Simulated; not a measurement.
# NdSn2, PBE: a self-consistent calculation at fixed positions

Program: an electronic-structure code (development build), plane waves with its own PAW datasets. The cell is a known structure type with other elements put in, at an estimated volume. It was generated, and needn't be a real material.

## Input

Lengths are in Å, energies in eV and positions fractional. Keys for the starting density, mixing and convergence are left out.

```yaml
crystal:
  lattice:
    - [0.0, 3.213657, 3.213657]
    - [3.213657, 0.0, 3.213657]
    - [3.213657, 3.213657, 0.0]
  atoms:
    - { symbol: Nd, position: [0.0, 0.0, 0.0] }
    - { symbol: Sn, position: [0.25, 0.25, 0.25] }
    - { symbol: Sn, position: [0.75, 0.75, 0.75] }
kpoints:
  mp_grid: { grid: [5, 5, 5], shift: [0.0, 0.0, 0.0] }
magnetization:
  spin_polarized: false
scf:
  occupations: { method: fermi_dirac }
  lower_state_search: "off"
hamiltonian:
  pseudopotentials: { kind: paw }
  xc: pbe
basis:
  ecutwfc: 420
```

## Result

- Free energy: -19376.4153 eV per cell, -6458.8051 eV per atom (its zero depends on the PAW datasets)
- Energy extrapolated to zero smearing: -19376.2297 eV per cell
- Valence electrons: 42
- k-points at the start of the run: 10
- Spin: not polarised

Electrons near each atom are the smooth valence density's integral over a sphere (radii in Å: Nd 1.40, Sn 1.40). The spheres may overlap, only waves up to 11 Å⁻¹ are summed, and the values aren't ionic charges.

| Atom | Electrons |
|---|---|
| Nd 1 | 12.16 |
| Sn 2 | 12.62 |
| Sn 3 | 12.62 |

Long-wave Fourier components of the smooth valence density, as the integral over the cell of the density times exp(-iG·r), in electrons:

| h k l | d, Å | Re | Im |
|---|---|---|---|
| 0 1 0 | 3.711 | 8.29 | 0.00 |
| 1 0 0 | 3.711 | 8.29 | 0.00 |
| 1 1 1 | 3.711 | 8.29 | 0.00 |
| 0 0 1 | 3.711 | 8.29 | 0.00 |
| 0 1 1 | 3.214 | -10.1 | 0.00 |
| 1 0 1 | 3.214 | -10.1 | 0.00 |
| 1 1 0 | 3.214 | -10.1 | 0.00 |
| 0 1 -1 | 2.272 | 16.4 | 0.00 |
| 1 0 -1 | 2.272 | 16.4 | 0.00 |
| 1 1 2 | 2.272 | 16.4 | 0.00 |
| 1 2 1 | 2.272 | 16.4 | 0.00 |
| 1 -1 0 | 2.272 | 16.4 | 0.00 |
| 2 1 1 | 2.272 | 16.4 | 0.00 |
| 2 2 1 | 1.938 | 2.81 | 0.00 |

This state isn't known to be the ground state. Spin polarisation was switched off, and a magnetic state may lie much lower.
